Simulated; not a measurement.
# Cl8Li6Co, PBE: a self-consistent calculation at fixed positions

Program: an electronic-structure code (development build), plane waves with its own PAW datasets. The cell is strained, with displaced atoms. It was generated, and needn't be a real material.

## Input

Lengths are in Å, energies in eV and positions fractional. Keys for the starting density, mixing and convergence are left out.

```yaml
crystal:
  lattice:
    - [-0.106987, 4.977301, 5.154439]
    - [5.036256, -0.05807, 5.105521]
    - [5.115347, 5.007475, -0.137161]
  atoms:
    - { symbol: Cl, position: [0.763959, 0.233496, 0.237462] }
    - { symbol: Cl, position: [0.245521, 0.757376, 0.235639] }
    - { symbol: Cl, position: [0.235095, 0.753607, 0.758277] }
    - { symbol: Cl, position: [0.751442, 0.252905, 0.744547] }
    - { symbol: Cl, position: [0.236819, 0.253704, 0.754033] }
    - { symbol: Cl, position: [0.756729, 0.768359, 0.234759] }
    - { symbol: Cl, position: [0.245184, 0.244948, 0.249263] }
    - { symbol: Cl, position: [0.753394, 0.753082, 0.746511] }
    - { symbol: Li, position: [0.51205, 0.988514, 0.003879] }
    - { symbol: Li, position: [0.504347, 0.00259, 0.504179] }
    - { symbol: Li, position: [0.99751, 0.49015, 0.498605] }
    - { symbol: Li, position: [0.002338, 0.498963, 0.003244] }
    - { symbol: Li, position: [0.496882, 0.507733, 0.990835] }
    - { symbol: Li, position: [0.995359, 0.994393, 0.507424] }
    - { symbol: Co, position: [0.996396, 0.000679, 0.009777] }
kpoints:
  mp_grid: { grid: [3, 3, 3], shift: [0.5, 0.0, 0.5] }
magnetization:
  spin_polarized: false
scf:
  occupations: { method: fermi_dirac }
  lower_state_search: "off"
hamiltonian:
  pseudopotentials: { kind: paw }
  xc: pbe
basis:
  ecutwfc: 420
```

## Result

- Free energy: -15012.8994 eV per cell, -1000.8600 eV per atom (its zero depends on the PAW datasets)
- Energy extrapolated to zero smearing: -15012.8006 eV per cell
- Valence electrons: 91
- k-points at the start of the run: 14
- Spin: not polarised

Electrons near each atom are the smooth valence density's integral over a sphere (radii in Å: Cl 1.28, Li 1.40, Co 1.39). The spheres may overlap, only waves up to 11 Å⁻¹ are summed, and the values aren't ionic charges.

| Atom | Electrons |
|---|---|
| Cl 1 | 6.26 |
| Cl 2 | 6.24 |
| Cl 3 | 6.24 |
| Cl 4 | 6.23 |
| Cl 5 | 6.23 |
| Cl 6 | 6.26 |
| Cl 7 | 6.27 |
| Cl 8 | 6.28 |
| Li 9 | 2.69 |
| Li 10 | 2.64 |
| Li 11 | 2.67 |
| Li 12 | 2.70 |
| Li 13 | 2.64 |
| Li 14 | 2.69 |
| Co 15 | 16.26 |

Long-wave Fourier components of the smooth valence density, as its integral over the cell times exp(-iG·r), in electrons:

| h k l | d, Å | Re | Im |
|---|---|---|---|
| 0 0 1 | 5.998 | 17.2 | -0.67 |
| 1 0 0 | 5.952 | 17.8 | 0.61 |
| 0 1 0 | 5.880 | 17.2 | 0.07 |
| 1 1 1 | 5.791 | 16.2 | -0.42 |
| 1 1 0 | 5.195 | 10.4 | 0.97 |
| 0 1 1 | 5.127 | 10.4 | -1.44 |
| 1 0 1 | 5.021 | 10.3 | -0.95 |
| 1 0 -1 | 3.717 | 9.85 | 0.84 |
| 0 1 -1 | 3.642 | 9.78 | 3.02 |
| 1 -1 0 | 3.598 | 9.72 | 1.71 |
| 1 2 1 | 3.585 | 9.72 | -1.13 |
| 2 1 1 | 3.579 | 9.60 | 0.10 |
| 1 1 2 | 3.576 | 9.66 | -2.08 |
| 1 1 -1 | 3.164 | 12.8 | 0.80 |

This state isn't known to be the ground state.
